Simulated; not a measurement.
# CuBa11O12, PBE +U: a self-consistent calculation at fixed positions

Program: an electronic-structure code (development build), plane waves with its own PAW datasets. The cell is a crystal's, with a point defect. It was generated, and needn't be a real material.

## Input

Lengths are in Å, energies in eV and positions fractional. Keys for the starting density, mixing and convergence are left out.

```yaml
crystal:
  lattice:
    - [0.0, 5.5830181, 5.5830181]
    - [5.5830181, 0.0, 5.5830181]
    - [8.37452714, 8.37452714, 0.0]
  atoms:
    - { symbol: Cu, position: [0.0, 0.0, 0.0], spin: 1.0 }
    - { symbol: Ba, position: [0.0, 0.0, 0.333333333] }
    - { symbol: Ba, position: [0.0, 0.0, 0.666666667] }
    - { symbol: Ba, position: [0.0, 0.5, 0.0] }
    - { symbol: Ba, position: [0.0, 0.5, 0.333333333] }
    - { symbol: Ba, position: [0.0, 0.5, 0.666666667] }
    - { symbol: Ba, position: [0.5, 0.0, 0.0] }
    - { symbol: Ba, position: [0.5, 0.0, 0.333333333] }
    - { symbol: Ba, position: [0.5, 0.0, 0.666666667] }
    - { symbol: Ba, position: [0.5, 0.5, 0.0] }
    - { symbol: Ba, position: [0.5, 0.5, 0.333333333] }
    - { symbol: Ba, position: [0.5, 0.5, 0.666666667] }
    - { symbol: O, position: [0.25, 0.25, 0.166666667] }
    - { symbol: O, position: [0.25, 0.25, 0.5] }
    - { symbol: O, position: [0.25, 0.25, 0.833333333] }
    - { symbol: O, position: [0.25, 0.75, 0.166666667] }
    - { symbol: O, position: [0.25, 0.75, 0.5] }
    - { symbol: O, position: [0.25, 0.75, 0.833333333] }
    - { symbol: O, position: [0.75, 0.25, 0.166666667] }
    - { symbol: O, position: [0.75, 0.25, 0.5] }
    - { symbol: O, position: [0.75, 0.25, 0.833333333] }
    - { symbol: O, position: [0.75, 0.75, 0.166666667] }
    - { symbol: O, position: [0.75, 0.75, 0.5] }
    - { symbol: O, position: [0.75, 0.75, 0.833333333] }
kpoints:
  mp_grid: { grid: [3, 3, 2], shift: [0.0, 0.0, 0.0] }
magnetization:
  spin_polarized: true
scf:
  occupations: { method: gaussian, width: 0.0492 }
hamiltonian:
  pseudopotentials: { kind: paw }
  xc: pbe
  hubbard:
    projectors: all-electron-ortho-atomic
    sites: [{ species: Cu, l: d, u_eff: 3.53 }]
basis:
  ecutwfc: 420
```

## Result

- Free energy: -78903.1281 eV per cell, -3287.6303 eV per atom (its zero depends on the PAW datasets)
- Energy extrapolated to zero smearing: -78903.1127 eV per cell
- Valence electrons: 201
- k-points at the start of the run: 8
- Spin: collinear

Electrons near each atom are the smooth valence density's integral over a sphere (radii in Å: Cu 1.40, Ba 1.40, O 0.95). The spheres may overlap, only waves up to 11 Å⁻¹ are summed, and the values aren't ionic charges. The spin moments are the program's own, from other spheres that don't overlap.

| Atom | Electrons | Spin moment, μB |
|---|---|---|
| Cu 1 | 17.79 | 0.14 |
| Ba 2 | 7.40 | 0.00 |
| Ba 3 | 7.40 | 0.00 |
| Ba 4 | 7.39 | 0.00 |
| Ba 5 | 7.40 | 0.00 |
| Ba 6 | 7.40 | 0.00 |
| Ba 7 | 7.39 | 0.00 |
| Ba 8 | 7.40 | 0.00 |
| Ba 9 | 7.40 | 0.00 |
| Ba 10 | 7.39 | 0.00 |
| Ba 11 | 7.40 | 0.01 |
| Ba 12 | 7.40 | 0.01 |
| O 13 | 5.57 | 0.01 |
| O 14 | 5.57 | 0.03 |
| O 15 | 5.51 | 0.12 |
| O 16 | 5.51 | 0.12 |
| O 17 | 5.56 | 0.03 |
| O 18 | 5.51 | 0.12 |
| O 19 | 5.51 | 0.12 |
| O 20 | 5.56 | 0.03 |
| O 21 | 5.51 | 0.12 |
| O 22 | 5.51 | 0.12 |
| O 23 | 5.57 | 0.03 |
| O 24 | 5.57 | 0.01 |

Eigenvalues of the Hubbard occupation matrices (spin up; spin down):

- Cu 1 3d: 1.00 1.00 1.00 1.00 1.00; 0.93 0.94 1.00 1.00 1.00

Long-wave Fourier components of the smooth valence density, as its integral over the cell times exp(-iG·r), in electrons:

| h k l | d, Å | Re | Im |
|---|---|---|---|
| 0 0 1 | 9.670 | 9.66 | 0.00 |
| 1 1 1 | 6.838 | 10.1 | 0.00 |
| 1 0 0 | 6.447 | 10.2 | 0.00 |
| 0 1 0 | 6.447 | 10.2 | 0.00 |
| 1 0 1 | 6.447 | 10.1 | 0.00 |
| 0 1 1 | 6.447 | 10.1 | 0.00 |
| 1 1 0 | 5.583 | 10.3 | 0.00 |
| 1 1 2 | 5.583 | 10.4 | 0.00 |
| 0 0 2 | 4.835 | 10.7 | 0.00 |
| 1 0 -1 | 4.691 | 10.7 | 0.00 |
| 0 1 -1 | 4.691 | 10.7 | 0.00 |
| 1 0 2 | 4.691 | 10.6 | 0.00 |
| 0 1 2 | 4.691 | 10.6 | 0.00 |
| 1 -1 0 | 3.948 | 10.9 | 0.00 |

This state isn't known to be the ground state.
